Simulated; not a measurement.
# Sr2GaTaF6, PBE: a self-consistent calculation at fixed positions

Program: an electronic-structure code (development build), plane waves with its own PAW datasets. The cell is a known structure type with other elements put in, at an estimated volume. It was generated, and needn't be a real material.

## Input

Lengths are in Å, energies in eV and positions fractional. Keys for the starting density, mixing and convergence are left out.

```yaml
crystal:
  lattice:
    - [0.0, 5.870077, 0.0]
    - [5.870077, 0.0, 0.0]
    - [2.935039, 2.935039, -4.156085]
  atoms:
    - { symbol: Sr, position: [0.75, 0.25, 0.5] }
    - { symbol: Sr, position: [0.25, 0.75, 0.5] }
    - { symbol: Ga, position: [0.0, 0.0, 0.0] }
    - { symbol: Ta, position: [0.5, 0.5, 0.0] }
    - { symbol: F, position: [0.2499, 0.2499, 0.5002] }
    - { symbol: F, position: [0.7501, 0.7501, 0.4998] }
    - { symbol: F, position: [0.2327, 0.2671, 0.0] }
    - { symbol: F, position: [0.2671, 0.7673, 0.0] }
    - { symbol: F, position: [0.7673, 0.7329, 0.0] }
    - { symbol: F, position: [0.7329, 0.2327, 0.0] }
kpoints:
  mp_grid: { grid: [4, 4, 4], shift: [0.0, 0.0, 0.0] }
magnetization:
  spin_polarized: false
scf:
  occupations: { method: fermi_dirac }
  lower_state_search: "off"
hamiltonian:
  pseudopotentials: { kind: paw }
  xc: pbe
basis:
  ecutwfc: 420
```

## Result

- Free energy: -25655.2642 eV per cell, -2565.5264 eV per atom (its zero depends on the PAW datasets)
- Energy extrapolated to zero smearing: -25655.0603 eV per cell
- Valence electrons: 88
- k-points at the start of the run: 14
- Spin: not polarised

Electrons near each atom are the smooth valence density's integral over a sphere (radii in Å: Sr 1.40, Ga 1.40, Ta 1.40, F 0.96). The spheres may overlap, only waves up to 11 Å⁻¹ are summed, and the values aren't ionic charges.

| Atom | Electrons |
|---|---|
| Sr 1 | 8.04 |
| Sr 2 | 8.04 |
| Ga 3 | 12.40 |
| Ta 4 | 11.69 |
| F 5 | 6.75 |
| F 6 | 6.75 |
| F 7 | 6.75 |
| F 8 | 6.75 |
| F 9 | 6.75 |
| F 10 | 6.75 |

Long-wave Fourier components of the smooth valence density, as its integral over the cell times exp(-iG·r), in electrons:

| h k l | d, Å | Re | Im |
|---|---|---|---|
| 0 1 0 | 4.795 | 1.32 | 0.00 |
| 0 1 1 | 4.795 | 1.32 | 0.00 |
| 1 0 0 | 4.795 | 1.32 | 0.00 |
| 1 0 1 | 4.795 | 1.32 | 0.00 |
| 0 0 1 | 4.156 | 19.2 | 0.00 |
| 1 1 1 | 4.151 | 18.9 | 0.00 |
| 1 -1 0 | 4.151 | 18.9 | 0.00 |
| 1 1 0 | 2.937 | 13.5 | 0.00 |
| 1 1 2 | 2.937 | 13.5 | 0.00 |
| 1 -1 1 | 2.937 | 13.5 | 0.00 |
| 1 -1 -1 | 2.937 | 13.5 | 0.00 |
| 0 2 1 | 2.935 | 14.2 | 0.00 |
| 2 0 1 | 2.935 | 14.2 | 0.00 |
| 0 1 2 | 2.506 | 2.92 | 0.00 |

This state isn't known to be the ground state.
